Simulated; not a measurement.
# Nb2Pt4, r2SCAN with spin-orbit coupling: a self-consistent calculation at fixed positions

Program: an electronic-structure code (development build), plane waves with its own PAW datasets. The cell is a known structure type with other elements put in, then strained and with its atoms displaced. It was generated, and needn't be a real material.

## Input

Lengths are in Å, energies in eV and positions fractional. Keys for the starting density, mixing and convergence are left out.

```yaml
crystal:
  lattice:
    - [3.576178, 0.174715, 0.073033]
    - [0.174715, 3.561672, -0.057771]
    - [0.147474, -0.116656, 7.085364]
  atoms:
    - { symbol: Nb, position: [0.007317, 0.001195, 0.019821] }
    - { symbol: Nb, position: [0.494024, 0.50972, 0.482047] }
    - { symbol: Pt, position: [0.993857, 0.021771, 0.386006] }
    - { symbol: Pt, position: [0.491284, 0.503142, 0.11289] }
    - { symbol: Pt, position: [0.503673, 0.994803, 0.756554] }
    - { symbol: Pt, position: [0.002802, 0.498773, 0.747033] }
kpoints:
  mp_grid: { grid: [5, 5, 3], shift: [0.0, 0.5, 0.0] }
magnetization:
  noncollinear: true
  spin_orbit: true
scf:
  occupations: { method: cold, width: 0.1978 }
hamiltonian:
  pseudopotentials: { kind: paw_fr }
  xc: r2scan
basis:
  ecutwfc: 500
```

## Result

- Free energy: -59164.4231 eV per cell, -9860.7372 eV per atom (its zero depends on the PAW datasets)
- Energy extrapolated to zero smearing: -59164.4235 eV per cell
- Valence electrons: 98
- k-points at the start of the run: 38
- Spin: spinor wavefunctions, with every site's spin moment under 0.01 μB

Electrons near each atom are the smooth valence density's integral over a sphere (radii in Å: Nb 1.40, Pt 1.40). The spheres may overlap, only waves up to 11 Å⁻¹ are summed, and the values aren't ionic charges.

| Atom | Electrons |
|---|---|
| Nb 1 | 11.86 |
| Nb 2 | 11.84 |
| Pt 3 | 17.37 |
| Pt 4 | 17.36 |
| Pt 5 | 17.75 |
| Pt 6 | 17.74 |

Long-wave Fourier components of the smooth valence density, as the integral over the cell of the density times exp(-iG·r), in electrons:

| h k l | d, Å | Re | Im |
|---|---|---|---|
| 0 0 1 | 7.078 | 0.42 | 8.55 |
| 1 0 0 | 3.561 | 0.01 | -0.81 |
| 0 1 0 | 3.547 | -0.11 | -0.72 |
| 0 0 2 | 3.539 | -5.71 | 0.40 |
| 1 0 1 | 3.238 | -3.93 | -1.02 |
| 0 1 -1 | 3.218 | -1.09 | 0.98 |
| 0 1 1 | 3.127 | -3.39 | 0.79 |
| 1 0 -1 | 3.127 | -3.45 | -0.72 |
| 1 1 0 | 2.647 | 11.5 | -1.05 |
| 1 0 2 | 2.567 | -1.09 | 14.1 |
| 0 1 -2 | 2.551 | -1.44 | -16.7 |
| 1 1 1 | 2.484 | -0.56 | -29.7 |
| 1 1 -1 | 2.475 | 0.27 | 31.0 |
| 0 1 2 | 2.462 | 1.14 | 15.8 |

This state isn't known to be the ground state.
